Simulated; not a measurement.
# O10V4Na2, PBE +U: a self-consistent calculation at fixed positions

Program: an electronic-structure code (development build), plane waves with its own PAW datasets. The cell matches entry 1525676 of the Crystallography Open Database, at 0.983 times its volume per atom.

## Input

Lengths are in Å, energies in eV and positions fractional. Keys for the starting density, mixing and convergence are left out.

```yaml
crystal:
  lattice:
    - [11.23747477, 0.0, 0.0]
    - [0.0, 3.59001677, 0.0]
    - [0.0, 0.0, 4.72494903]
  atoms:
    - { symbol: O, position: [0.42595, 0.75, 0.50381] }
    - { symbol: O, position: [0.07405, 0.75, 0.50381] }
    - { symbol: O, position: [0.92595, 0.25, 0.49619] }
    - { symbol: O, position: [0.57405, 0.25, 0.49619] }
    - { symbol: O, position: [0.25, 0.25, 0.5111] }
    - { symbol: O, position: [0.75, 0.75, 0.4889] }
    - { symbol: V, position: [0.40212, 0.25, 0.39067] }
    - { symbol: V, position: [0.09788, 0.25, 0.39067] }
    - { symbol: V, position: [0.90212, 0.75, 0.60933] }
    - { symbol: V, position: [0.59788, 0.75, 0.60933] }
    - { symbol: Na, position: [0.25, 0.75, 0.85362] }
    - { symbol: Na, position: [0.75, 0.25, 0.14638] }
    - { symbol: O, position: [0.38565, 0.25, 0.0541] }
    - { symbol: O, position: [0.11435, 0.25, 0.0541] }
    - { symbol: O, position: [0.88565, 0.75, 0.9459] }
    - { symbol: O, position: [0.61435, 0.75, 0.9459] }
kpoints:
  mp_grid: { grid: [2, 5, 4], shift: [0.0, 0.0, 0.5] }
magnetization:
  spin_polarized: true
scf:
  occupations: { method: fermi_dirac }
hamiltonian:
  pseudopotentials: { kind: paw }
  xc: pbe
  hubbard:
    projectors: all-electron-ortho-atomic
    sites: [{ species: V, l: d, u_eff: 1.92 }]
total_charge: -1
basis:
  ecutwfc: 420
```

## Result

- Free energy: -20293.2522 eV per cell, -1268.3283 eV per atom (its zero depends on the PAW datasets)
- Energy extrapolated to zero smearing: -20293.1830 eV per cell
- Valence electrons: 131
- k-points at the start of the run: 12
- Spin: collinear
- Total spin moment of the cell: about 3.0 μB

Electrons near each atom are the smooth valence density's integral over a sphere (radii in Å: O 0.95, V 1.40, Na 1.40). The spheres may overlap, only waves up to 11 Å⁻¹ are summed, and the values aren't ionic charges. The spin moments are the program's own, from other spheres that don't overlap.

| Atom | Electrons | Spin moment, μB |
|---|---|---|
| O 1 | 5.82 | 0.00 |
| O 2 | 5.82 | 0.00 |
| O 3 | 5.82 | 0.00 |
| O 4 | 5.82 | 0.00 |
| O 5 | 5.83 | -0.02 |
| O 6 | 5.83 | -0.02 |
| V 7 | 14.37 | 0.53 |
| V 8 | 14.37 | 0.53 |
| V 9 | 14.37 | 0.53 |
| V 10 | 14.37 | 0.53 |
| Na 11 | 8.34 | 0.00 |
| Na 12 | 8.34 | 0.00 |
| O 13 | 5.77 | -0.05 |
| O 14 | 5.77 | -0.05 |
| O 15 | 5.77 | -0.05 |
| O 16 | 5.77 | -0.05 |

Long-wave Fourier components of the smooth valence density, as its integral over the cell times exp(-iG·r), in electrons:

| h k l | d, Å | Re | Im |
|---|---|---|---|
| 2 0 0 | 5.619 | 3.89 | 0.00 |
| 0 0 1 | 4.725 | -34.9 | 0.00 |
| 1 0 1 | 4.356 | -6.44 | 0.00 |
| 1 0 -1 | 4.356 | 6.44 | 0.00 |
| 2 0 1 | 3.616 | -17.4 | 0.00 |
| 2 0 -1 | 3.616 | -17.4 | 0.00 |
| 1 1 0 | 3.420 | -20.3 | 0.00 |
| 1 -1 0 | 3.420 | 20.3 | 0.00 |
| 3 0 1 | 2.935 | -35.6 | 0.00 |
| 3 0 -1 | 2.935 | 35.6 | 0.00 |
| 0 1 1 | 2.858 | -36.4 | 0.00 |
| 0 1 -1 | 2.858 | 36.4 | 0.00 |
| 4 0 0 | 2.809 | -24.1 | 0.00 |
| 1 1 1 | 2.770 | 11.9 | 0.00 |

This state isn't known to be the ground state.
